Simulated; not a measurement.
# F8Te4Br4, r2SCAN: a self-consistent calculation at fixed positions

Program: an electronic-structure code (development build), plane waves with its own PAW datasets. The cell is a known structure type with other elements put in, then strained and with its atoms displaced. It was generated, and needn't be a real material.

## Input

Lengths are in Å, energies in eV and positions fractional. Keys for the starting density, mixing and convergence are left out.

```yaml
crystal:
  lattice:
    - [5.998886, -0.18284, -0.042718]
    - [-0.274906, 8.947149, -0.131965]
    - [-0.666546, -0.064923, 5.950785]
  atoms:
    - { symbol: F, position: [0.683945, 0.056696, 0.987222] }
    - { symbol: F, position: [0.346331, 0.567327, 0.990871] }
    - { symbol: F, position: [0.744075, 0.315216, 0.630554] }
    - { symbol: F, position: [0.276392, 0.817819, 0.398645] }
    - { symbol: Te, position: [0.340581, 0.155067, 0.500576] }
    - { symbol: Te, position: [0.618063, 0.664235, 0.4984] }
    - { symbol: Br, position: [0.197959, 0.34764, 0.607309] }
    - { symbol: Br, position: [0.733481, 0.840357, 0.3476] }
    - { symbol: F, position: [0.437499, 0.266895, 0.232898] }
    - { symbol: F, position: [0.539849, 0.755485, 0.743051] }
    - { symbol: Te, position: [0.057215, 0.433483, 0.852234] }
    - { symbol: Te, position: [0.954023, 0.901139, 0.126708] }
    - { symbol: F, position: [0.875615, 0.584298, 0.172633] }
    - { symbol: F, position: [0.189366, 0.068834, 0.773915] }
    - { symbol: Br, position: [0.044852, 0.115692, 0.2919] }
    - { symbol: Br, position: [0.972324, 0.639145, 0.702418] }
kpoints:
  mp_grid: { grid: [3, 2, 3], shift: [0.0, 0.5, 0.0] }
magnetization:
  spin_polarized: false
scf:
  occupations: { method: fermi_dirac }
  lower_state_search: "off"
hamiltonian:
  pseudopotentials: { kind: paw }
  xc: r2scan
basis:
  ecutwfc: 500
```

## Result

- Free energy: -45594.1765 eV per cell, -2849.6360 eV per atom (its zero depends on the PAW datasets)
- Energy extrapolated to zero smearing: -45594.0928 eV per cell
- Valence electrons: 148
- k-points at the start of the run: 9
- Spin: not polarised

Electrons near each atom are the smooth valence density's integral over a sphere (radii in Å: F 0.96, Te 1.40, Br 1.40). The spheres may overlap, only waves up to 11 Å⁻¹ are summed, and the values aren't ionic charges.

| Atom | Electrons |
|---|---|
| F 1 | 6.65 |
| F 2 | 6.68 |
| F 3 | 6.66 |
| F 4 | 6.66 |
| Te 5 | 14.93 |
| Te 6 | 15.11 |
| Br 7 | 7.47 |
| Br 8 | 7.43 |
| F 9 | 6.71 |
| F 10 | 6.82 |
| Te 11 | 14.93 |
| Te 12 | 14.74 |
| F 13 | 6.66 |
| F 14 | 6.70 |
| Br 15 | 7.02 |
| Br 16 | 6.69 |

Long-wave Fourier components of the smooth valence density, as its integral over the cell times exp(-iG·r), in electrons:

| h k l | d, Å | Re | Im |
|---|---|---|---|
| 0 1 0 | 8.932 | -0.24 | 4.81 |
| 1 0 0 | 5.948 | 6.85 | -5.03 |
| 0 0 1 | 5.944 | -11.6 | 2.35 |
| 1 -1 0 | 5.104 | 20.6 | -2.12 |
| 0 1 -1 | 5.017 | -11.1 | 20.5 |
| 0 1 1 | 4.882 | 7.65 | -16.1 |
| 1 1 0 | 4.810 | -23.2 | -4.96 |
| 1 0 -1 | 4.481 | 16.0 | 4.73 |
| 0 2 0 | 4.466 | -6.54 | -10.1 |
| 1 -1 -1 | 4.048 | 4.89 | 32.9 |
| 1 0 1 | 3.973 | 29.0 | 5.00 |
| 1 1 -1 | 3.964 | -5.97 | 40.4 |
| 1 -1 1 | 3.718 | -26.2 | -1.64 |
| 1 -2 0 | 3.687 | 29.4 | -21.6 |

This state isn't known to be the ground state.
